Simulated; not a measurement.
# Ni4Ta4Ge8, LDA: a self-consistent calculation at fixed positions

Program: an electronic-structure code (development build), plane waves with its own PAW datasets. The cell is a known structure type with other elements put in, then strained and with its atoms displaced. It was generated, and needn't be a real material.

## Input

Lengths are in Å, energies in eV and positions fractional. Keys for the starting density, mixing and convergence are left out.

```yaml
crystal:
  lattice:
    - [6.886263, 0.050392, 0.062008]
    - [0.025892, 3.552266, -0.005513]
    - [0.083871, -0.014512, 9.353887]
  atoms:
    - { symbol: Ni, position: [0.014552, 0.337016, 0.643236] }
    - { symbol: Ni, position: [0.47354, 0.722396, 0.115957] }
    - { symbol: Ni, position: [0.515827, 0.262199, 0.898957] }
    - { symbol: Ni, position: [0.977076, 0.793754, 0.361564] }
    - { symbol: Ta, position: [0.122738, 0.290719, 0.13218] }
    - { symbol: Ta, position: [0.374536, 0.726469, 0.608649] }
    - { symbol: Ta, position: [0.634266, 0.246544, 0.366726] }
    - { symbol: Ta, position: [0.84727, 0.732797, 0.899172] }
    - { symbol: Ge, position: [0.166893, 0.215896, 0.841117] }
    - { symbol: Ge, position: [0.328527, 0.736825, 0.334232] }
    - { symbol: Ge, position: [0.65367, 0.259493, 0.655555] }
    - { symbol: Ge, position: [0.788414, 0.762884, 0.16594] }
    - { symbol: Ge, position: [0.252706, 0.239413, 0.381288] }
    - { symbol: Ge, position: [0.224064, 0.693655, 0.910521] }
    - { symbol: Ge, position: [0.731613, 0.224949, 0.097601] }
    - { symbol: Ge, position: [0.753651, 0.813226, 0.584382] }
kpoints:
  mp_grid: { grid: [3, 5, 2], shift: [0.0, 0.5, 0.5] }
magnetization:
  spin_polarized: false
scf:
  occupations: { method: fermi_dirac }
  lower_state_search: "off"
hamiltonian:
  pseudopotentials: { kind: paw }
  xc: lda
basis:
  ecutwfc: 420
```

## Result

- Free energy: -95528.8193 eV per cell, -5970.5512 eV per atom (its zero depends on the PAW datasets)
- Energy extrapolated to zero smearing: -95528.6776 eV per cell
- Valence electrons: 236
- k-points at the start of the run: 15
- Spin: not polarised

Electrons near each atom are the smooth valence density's integral over a sphere (radii in Å: Ni 1.38, Ta 1.40, Ge 1.40). The spheres may overlap, only waves up to 11 Å⁻¹ are summed, and the values aren't ionic charges.

| Atom | Electrons |
|---|---|
| Ni 1 | 17.78 |
| Ni 2 | 18.05 |
| Ni 3 | 17.79 |
| Ni 4 | 17.85 |
| Ta 5 | 11.27 |
| Ta 6 | 11.22 |
| Ta 7 | 11.37 |
| Ta 8 | 11.25 |
| Ge 9 | 14.58 |
| Ge 10 | 14.77 |
| Ge 11 | 14.39 |
| Ge 12 | 14.92 |
| Ge 13 | 14.64 |
| Ge 14 | 14.52 |
| Ge 15 | 14.83 |
| Ge 16 | 14.30 |

Long-wave Fourier components of the smooth valence density, as its integral over the cell times exp(-iG·r), in electrons:

| h k l | d, Å | Re | Im |
|---|---|---|---|
| 0 0 1 | 9.353 | 6.03 | -7.68 |
| 1 0 0 | 6.885 | -4.05 | 2.25 |
| 1 0 1 | 5.593 | -12.9 | 3.44 |
| 1 0 -1 | 5.497 | -14.4 | -4.63 |
| 0 0 2 | 4.676 | -1.87 | 0.14 |
| 1 0 2 | 3.901 | 33.4 | 10.2 |
| 1 0 -2 | 3.836 | -53.4 | -1.33 |
| 0 1 0 | 3.552 | -6.78 | 0.35 |
| 2 0 0 | 3.442 | -11.8 | -7.26 |
| 0 1 -1 | 3.324 | -35.3 | 5.32 |
| 0 1 1 | 3.317 | 25.1 | -9.99 |
| 2 0 1 | 3.250 | 17.9 | -0.06 |
| 2 0 -1 | 3.212 | -17.9 | -13.2 |
| 1 1 0 | 3.176 | -0.73 | 12.6 |

This state isn't known to be the ground state.
